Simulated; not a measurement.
# Ge2Fe6C2, BLYP: a self-consistent calculation at fixed positions

Program: an electronic-structure code (development build), plane waves with its own PAW datasets. The cell is disordered. It was generated, and needn't be a real material.

## Input

Lengths are in Å, energies in eV and positions fractional. Keys for the starting density, mixing and convergence are left out.

```yaml
crystal:
  lattice:
    - [5.928169, 0.540993, -0.692616]
    - [0.477551, 5.047907, 0.897322]
    - [0.332769, 0.137591, 3.833683]
  atoms:
    - { symbol: Ge, position: [0.42105, 0.646005, 0.82607] }
    - { symbol: Ge, position: [0.523618, 0.418574, 0.398731] }
    - { symbol: Fe, position: [0.157429, 0.434807, 0.170474] }
    - { symbol: Fe, position: [0.202715, 0.030428, 0.944173] }
    - { symbol: Fe, position: [0.073656, 0.794498, 0.498153] }
    - { symbol: Fe, position: [0.775342, 0.661673, 0.067874] }
    - { symbol: C, position: [0.647434, 0.166612, 0.857483] }
    - { symbol: C, position: [0.880306, 0.120608, 0.150464] }
    - { symbol: Fe, position: [0.652377, 0.933393, 0.481937] }
    - { symbol: Fe, position: [0.899537, 0.384713, 0.653055] }
kpoints:
  mp_grid: { grid: [3, 4, 5], shift: [0.0, 0.0, 0.0] }
magnetization:
  spin_polarized: false
scf:
  occupations: { method: methfessel_paxton, width: 0.0117 }
  lower_state_search: "off"
hamiltonian:
  pseudopotentials: { kind: paw }
  xc: blyp
basis:
  ecutwfc: 420
```

## Result

- Free energy: -36032.0111 eV per cell, -3603.2011 eV per atom (its zero depends on the PAW datasets)
- Energy extrapolated to zero smearing: -36032.0112 eV per cell
- Valence electrons: 132
- k-points at the start of the run: 31
- Spin: not polarised

Electrons near each atom are the smooth valence density's integral over a sphere (radii in Å: Ge 1.40, Fe 1.40, C 1.06). The spheres may overlap, only waves up to 11 Å⁻¹ are summed, and the values aren't ionic charges.

| Atom | Electrons |
|---|---|
| Ge 1 | 13.83 |
| Ge 2 | 13.84 |
| Fe 3 | 16.04 |
| Fe 4 | 15.83 |
| Fe 5 | 16.03 |
| Fe 6 | 16.20 |
| C 7 | 3.77 |
| C 8 | 3.74 |
| Fe 9 | 16.14 |
| Fe 10 | 16.24 |

Long-wave Fourier components of the smooth valence density, as its integral over the cell times exp(-iG·r), in electrons:

| h k l | d, Å | Re | Im |
|---|---|---|---|
| 1 0 0 | 5.904 | 8.06 | 3.27 |
| 0 1 0 | 4.954 | -14.1 | 12.2 |
| 1 1 0 | 4.159 | -2.30 | -5.27 |
| 0 0 1 | 3.752 | -3.37 | -0.09 |
| 1 -1 0 | 3.513 | 3.56 | 0.52 |
| 0 1 1 | 3.376 | -4.80 | 5.44 |
| 1 0 -1 | 3.261 | 2.59 | -13.1 |
| 1 0 1 | 3.079 | 2.98 | -15.4 |
| 1 1 1 | 3.008 | 10.5 | -9.40 |
| 2 0 0 | 2.952 | -4.31 | -17.0 |
| 1 -1 -1 | 2.859 | 15.2 | 12.7 |
| 2 1 0 | 2.750 | -10.7 | -22.7 |
| 0 1 -1 | 2.713 | -1.19 | -7.64 |
| 1 1 -1 | 2.606 | -29.9 | -33.6 |

This state isn't known to be the ground state.
